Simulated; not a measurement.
# Bi2Ho6Fe, PBE: a self-consistent calculation at fixed positions

Program: an electronic-structure code (development build), plane waves with its own PAW datasets. The cell is a known structure type with other elements put in, at an estimated volume. It was generated, and needn't be a real material.

## Input

Lengths are in Å, energies in eV and positions fractional. Keys for the starting density, mixing and convergence are left out.

```yaml
crystal:
  lattice:
    - [8.24680202, 0.0, 0.0]
    - [-4.12340101, 7.14194356, 0.0]
    - [0.0, 0.0, 4.17420916]
  atoms:
    - { symbol: Bi, position: [0.6667, 0.3333, 0.5] }
    - { symbol: Bi, position: [0.3333, 0.6667, 0.5] }
    - { symbol: Ho, position: [0.76282, 0.0, 0.5], spin: 4.0 }
    - { symbol: Ho, position: [0.23718, 0.23718, 0.5], spin: -4.0 }
    - { symbol: Ho, position: [0.0, 0.76282, 0.5], spin: 4.0 }
    - { symbol: Ho, position: [0.40141, 0.0, 0.0], spin: -4.0 }
    - { symbol: Ho, position: [0.59859, 0.59859, 0.0], spin: 4.0 }
    - { symbol: Ho, position: [0.0, 0.40141, 0.0], spin: -4.0 }
    - { symbol: Fe, position: [0.0, 0.0, 0.0], spin: 4.0 }
kpoints:
  mp_grid: { grid: [3, 3, 4], shift: [0.0, 0.0, 0.0] }
magnetization:
  spin_polarized: true
scf:
  occupations: { method: fermi_dirac }
hamiltonian:
  pseudopotentials: { kind: paw }
  xc: pbe
basis:
  ecutwfc: 420
```

## Result

- Free energy: -97193.1228 eV per cell, -10799.2359 eV per atom (its zero depends on the PAW datasets)
- Energy extrapolated to zero smearing: -97192.7326 eV per cell
- Valence electrons: 172
- k-points at the start of the run: 19 (the crystal's symmetry wasn't imposed)
- Spin: collinear
- Total spin moment of the cell: about 0.1 μB

Electrons near each atom are the smooth valence density's integral over a sphere (radii in Å: Bi 1.40, Ho 1.40, Fe 1.40). The spheres may overlap, only waves up to 11 Å⁻¹ are summed, and the values aren't ionic charges. The spin moments are the program's own, from other spheres that don't overlap.

| Atom | Electrons | Spin moment, μB |
|---|---|---|
| Bi 1 | 13.09 | -0.01 |
| Bi 2 | 13.09 | -0.01 |
| Ho 3 | 18.92 | 3.52 |
| Ho 4 | 18.93 | -3.72 |
| Ho 5 | 18.93 | 3.52 |
| Ho 6 | 18.87 | -3.60 |
| Ho 7 | 18.87 | 3.41 |
| Ho 8 | 18.87 | -3.59 |
| Fe 9 | 15.54 | 1.62 |

Long-wave Fourier components of the smooth valence density, as its integral over the cell times exp(-iG·r), in electrons:

| h k l | d, Å | Re | Im |
|---|---|---|---|
| 0 1 0 | 7.142 | 12.0 | 0.00 |
| 1 0 0 | 7.142 | 12.1 | 0.00 |
| 1 -1 0 | 7.142 | 12.0 | 0.00 |
| 0 0 1 | 4.174 | -7.67 | 0.00 |
| 1 1 0 | 4.123 | -0.02 | -4.46 |
| 1 -2 0 | 4.123 | -0.02 | -4.46 |
| 2 -1 0 | 4.123 | -0.02 | 4.46 |
| 0 1 1 | 3.604 | -4.91 | 0.00 |
| 0 1 -1 | 3.604 | -4.91 | 0.01 |
| 1 0 1 | 3.604 | -4.91 | 0.01 |
| 1 0 -1 | 3.604 | -4.91 | 0.01 |
| 1 -1 1 | 3.604 | -4.91 | 0.00 |
| 1 -1 -1 | 3.604 | -4.91 | 0.00 |
| 0 2 0 | 3.571 | 13.3 | 0.00 |

A later search on this cell and these settings reached a state 5.4 meV per atom lower, so the state above isn't the ground state. An open f shell has many self-consistent states, and a run often ends in a higher one.
